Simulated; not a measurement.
# YRbS2, LC-ωPBE: a self-consistent calculation at fixed positions

Program: an electronic-structure code (development build), plane waves with its own PAW datasets. The cell matches entry 2105804 of the Crystallography Open Database, at 1.040 times its volume per atom.

## Input

Lengths are in Å, energies in eV and positions fractional. Keys for the starting density, mixing and convergence are left out.

```yaml
crystal:
  lattice:
    - [4.097288, 0.0, 0.0]
    - [-2.048644, 3.548362, 0.0]
    - [-2.048644, 1.182787, 7.7084]
  atoms:
    - { symbol: "Y", position: [0.5, 0.5, 0.5] }
    - { symbol: Rb, position: [0.0, 0.0, 0.0] }
    - { symbol: S, position: [0.2309, 0.7691, 0.6927] }
    - { symbol: S, position: [0.7691, 0.2309, 0.3073] }
kpoints:
  mp_grid: { grid: [3, 3, 2], shift: [0, 0, 0] }
magnetization:
  spin_polarized: false
scf:
  occupations: { method: fermi_dirac }
hamiltonian:
  pseudopotentials: { kind: paw }
  xc: lc_wpbe
basis:
  ecutwfc: 420
```

## Result

The hybrid ran on the mesh above. Its free energy and density were then corrected to a 5×5×3 mesh, by adding the change that a PBE run showed between the two meshes.

- Free energy: -8932.0633 eV per cell, -2233.0158 eV per atom (its zero depends on the PAW datasets)
- Valence electrons: 32
- k-points at the start of the run: 8
- Spin: not polarised

Electrons near each atom are the smooth valence density's integral over a sphere (radii in Å: Y 1.40, Rb 1.40, S 1.32). The spheres may overlap, only waves up to 11 Å⁻¹ are summed, and the values aren't ionic charges.

| Atom | Electrons |
|---|---|
| Y 1 | 8.64 |
| Rb 2 | 7.47 |
| S 3 | 5.43 |
| S 4 | 5.43 |

Long-wave Fourier components of the smooth valence density, as its integral over the cell times exp(-iG·r), in electrons:

| h k l | d, Å | Re | Im |
|---|---|---|---|
| 0 0 1 | 7.708 | -5.56 | 0.00 |
| 0 0 2 | 3.854 | 6.14 | 0.00 |
| 0 1 0 | 3.507 | -0.17 | 0.00 |
| 1 0 0 | 3.507 | -0.17 | 0.00 |
| 1 -1 -1 | 3.507 | -0.17 | 0.00 |
| 0 1 1 | 3.392 | 4.26 | 0.00 |
| 1 -1 0 | 3.392 | 4.26 | 0.00 |
| 1 0 -1 | 3.392 | 4.26 | 0.00 |
| 0 1 -1 | 3.024 | 14.3 | 0.00 |
| 1 0 1 | 3.024 | 14.3 | 0.00 |
| 1 -1 -2 | 3.024 | 14.3 | 0.00 |
| 0 1 2 | 2.815 | 1.73 | 0.00 |
| 1 -1 1 | 2.815 | 1.73 | 0.00 |
| 1 0 -2 | 2.815 | 1.73 | 0.00 |

This state isn't known to be the ground state.
